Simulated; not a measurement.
# Bi4Pr2Au2, PBE: a self-consistent calculation at fixed positions

Program: an electronic-structure code (development build), plane waves with its own PAW datasets. The cell matches entry 1561801 of the Crystallography Open Database, at 0.995 times its volume per atom.

## Input

Lengths are in Å, energies in eV and positions fractional. Keys for the starting density, mixing and convergence are left out.

```yaml
crystal:
  lattice:
    - [4.613477, 0.0, 0.0]
    - [0.0, 4.613477, 0.0]
    - [0.0, 0.0, 9.847196]
  atoms:
    - { symbol: Bi, position: [0.25, 0.25, 0.81824] }
    - { symbol: Bi, position: [0.75, 0.75, 0.18176] }
    - { symbol: Pr, position: [0.75, 0.75, 0.7625] }
    - { symbol: Pr, position: [0.25, 0.25, 0.2375] }
    - { symbol: Bi, position: [0.75, 0.25, 0.5] }
    - { symbol: Bi, position: [0.25, 0.75, 0.5] }
    - { symbol: Au, position: [0.75, 0.25, 0.0] }
    - { symbol: Au, position: [0.25, 0.75, 0.0] }
kpoints:
  mp_grid: { grid: [4, 4, 2], shift: [0.5, 0.5, 0.5] }
magnetization:
  spin_polarized: false
scf:
  occupations: { method: fermi_dirac }
  lower_state_search: "off"
hamiltonian:
  pseudopotentials: { kind: paw }
  xc: pbe
basis:
  ecutwfc: 420
```

## Result

- Free energy: -89757.6209 eV per cell, -11219.7026 eV per atom (its zero depends on the PAW datasets)
- Energy extrapolated to zero smearing: -89757.1998 eV per cell
- Valence electrons: 124
- k-points at the start of the run: 3
- Spin: not polarised

Electrons near each atom are the smooth valence density's integral over a sphere (radii in Å: Bi 1.40, Pr 1.40, Au 1.40). The spheres may overlap, only waves up to 11 Å⁻¹ are summed, and the values aren't ionic charges.

| Atom | Electrons |
|---|---|
| Bi 1 | 12.95 |
| Bi 2 | 12.95 |
| Pr 3 | 10.42 |
| Pr 4 | 10.42 |
| Bi 5 | 12.88 |
| Bi 6 | 12.88 |
| Au 7 | 17.89 |
| Au 8 | 17.89 |

Long-wave Fourier components of the smooth valence density, as its integral over the cell times exp(-iG·r), in electrons:

| h k l | d, Å | Re | Im |
|---|---|---|---|
| 0 0 1 | 9.847 | 21.7 | 0.00 |
| 0 0 2 | 4.924 | 21.4 | 0.00 |
| 0 1 1 | 4.178 | 2.98 | 0.00 |
| 0 1 -1 | 4.178 | -2.98 | 0.00 |
| 1 0 1 | 4.178 | 2.98 | 0.00 |
| 1 0 -1 | 4.178 | -2.98 | 0.00 |
| 0 1 2 | 3.366 | 11.3 | 0.00 |
| 0 1 -2 | 3.366 | -11.3 | 0.00 |
| 1 0 2 | 3.366 | 11.3 | 0.00 |
| 1 0 -2 | 3.366 | -11.3 | 0.00 |
| 0 0 3 | 3.282 | -11.6 | 0.00 |
| 1 1 0 | 3.262 | 12.8 | 0.00 |
| 1 -1 0 | 3.262 | -12.8 | 0.00 |
| 1 1 1 | 3.097 | 0.08 | 0.00 |

This state isn't known to be the ground state.
